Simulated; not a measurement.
# Cu4Al4O8, PBE +U: a self-consistent calculation at fixed positions

Program: an electronic-structure code (development build), plane waves with its own PAW datasets. The cell matches entry 9008313 of the Crystallography Open Database, at 1.050 times its volume per atom.

## Input

Lengths are in Å, energies in eV and positions fractional. Keys for the starting density, mixing and convergence are left out.

```yaml
crystal:
  lattice:
    - [1.45229276, 2.51544423, 0.0]
    - [4.35687827, -2.51544423, 0.0]
    - [0.0, 0.0, 11.47707634]
  atoms:
    - { symbol: Cu, position: [0.0, 0.33333, 0.25] }
    - { symbol: Cu, position: [0.5, 0.83333, 0.25] }
    - { symbol: Cu, position: [0.499995, 0.166665, 0.75] }
    - { symbol: Cu, position: [0.999995, 0.666665, 0.75] }
    - { symbol: Al, position: [0.0, 0.0, 0.0] }
    - { symbol: Al, position: [0.5, 0.5, 0.0] }
    - { symbol: Al, position: [0.0, 0.0, 0.5] }
    - { symbol: Al, position: [0.5, 0.5, 0.5] }
    - { symbol: O, position: [0.0, 0.33333, 0.0859] }
    - { symbol: O, position: [0.5, 0.83333, 0.0859] }
    - { symbol: O, position: [0.499995, 0.166665, 0.5859] }
    - { symbol: O, position: [0.999995, 0.666665, 0.5859] }
    - { symbol: O, position: [0.0, 0.33333, 0.4141] }
    - { symbol: O, position: [0.5, 0.83333, 0.4141] }
    - { symbol: O, position: [5.0e-06, 0.666665, 0.9141] }
    - { symbol: O, position: [0.500005, 0.166665, 0.9141] }
kpoints:
  mp_grid: { grid: [6, 4, 2], shift: [0.0, 0.5, 0.0] }
magnetization:
  spin_polarized: false
scf:
  occupations: { method: fermi_dirac }
hamiltonian:
  pseudopotentials: { kind: paw }
  xc: pbe
  hubbard:
    projectors: all-electron-ortho-atomic
    sites: [{ species: Cu, l: d, u_eff: 1.58 }]
basis:
  ecutwfc: 420
```

## Result

- Free energy: -33202.2324 eV per cell, -2075.1395 eV per atom (its zero depends on the PAW datasets)
- Energy extrapolated to zero smearing: -33202.2324 eV per cell
- Valence electrons: 136
- k-points at the start of the run: 16
- Spin: not polarised

Electrons near each atom are the smooth valence density's integral over a sphere (radii in Å: Cu 1.40, Al 1.40, O 0.95). The spheres may overlap, only waves up to 11 Å⁻¹ are summed, and the values aren't ionic charges.

| Atom | Electrons |
|---|---|
| Cu 1 | 18.83 |
| Cu 2 | 18.83 |
| Cu 3 | 18.83 |
| Cu 4 | 18.83 |
| Al 5 | 3.51 |
| Al 6 | 3.51 |
| Al 7 | 3.51 |
| Al 8 | 3.51 |
| O 9 | 5.83 |
| O 10 | 5.83 |
| O 11 | 5.83 |
| O 12 | 5.83 |
| O 13 | 5.83 |
| O 14 | 5.83 |
| O 15 | 5.83 |
| O 16 | 5.83 |

Eigenvalues of the Hubbard occupation matrices (for one spin):

- Cu 1 3d: 0.87 0.99 0.99 1.00 1.00
- Cu 2 3d: 0.87 0.99 0.99 1.00 1.00
- Cu 3 3d: 0.87 0.99 0.99 1.00 1.00
- Cu 4 3d: 0.87 0.99 0.99 1.00 1.00

Long-wave Fourier components of the smooth valence density, as its integral over the cell times exp(-iG·r), in electrons:

| h k l | d, Å | Re | Im |
|---|---|---|---|
| 0 0 2 | 5.739 | -41.4 | 0.00 |
| 0 0 4 | 2.869 | 39.4 | 0.00 |
| 0 2 0 | 2.515 | -41.8 | 0.00 |
| 1 1 0 | 2.515 | -41.8 | 0.00 |
| 1 -1 0 | 2.515 | -41.8 | 0.00 |
| 0 2 1 | 2.457 | 59.1 | 0.00 |
| 0 2 -1 | 2.457 | -59.1 | 0.00 |
| 1 1 1 | 2.457 | -59.1 | 0.00 |
| 1 1 -1 | 2.457 | 59.1 | 0.00 |
| 1 -1 1 | 2.457 | 59.1 | 0.00 |
| 1 -1 -1 | 2.457 | -59.1 | 0.00 |
| 0 2 2 | 2.304 | 18.5 | 0.00 |
| 0 2 -2 | 2.304 | 18.5 | 0.00 |
| 1 1 2 | 2.304 | 18.5 | 0.00 |

This state isn't known to be the ground state.
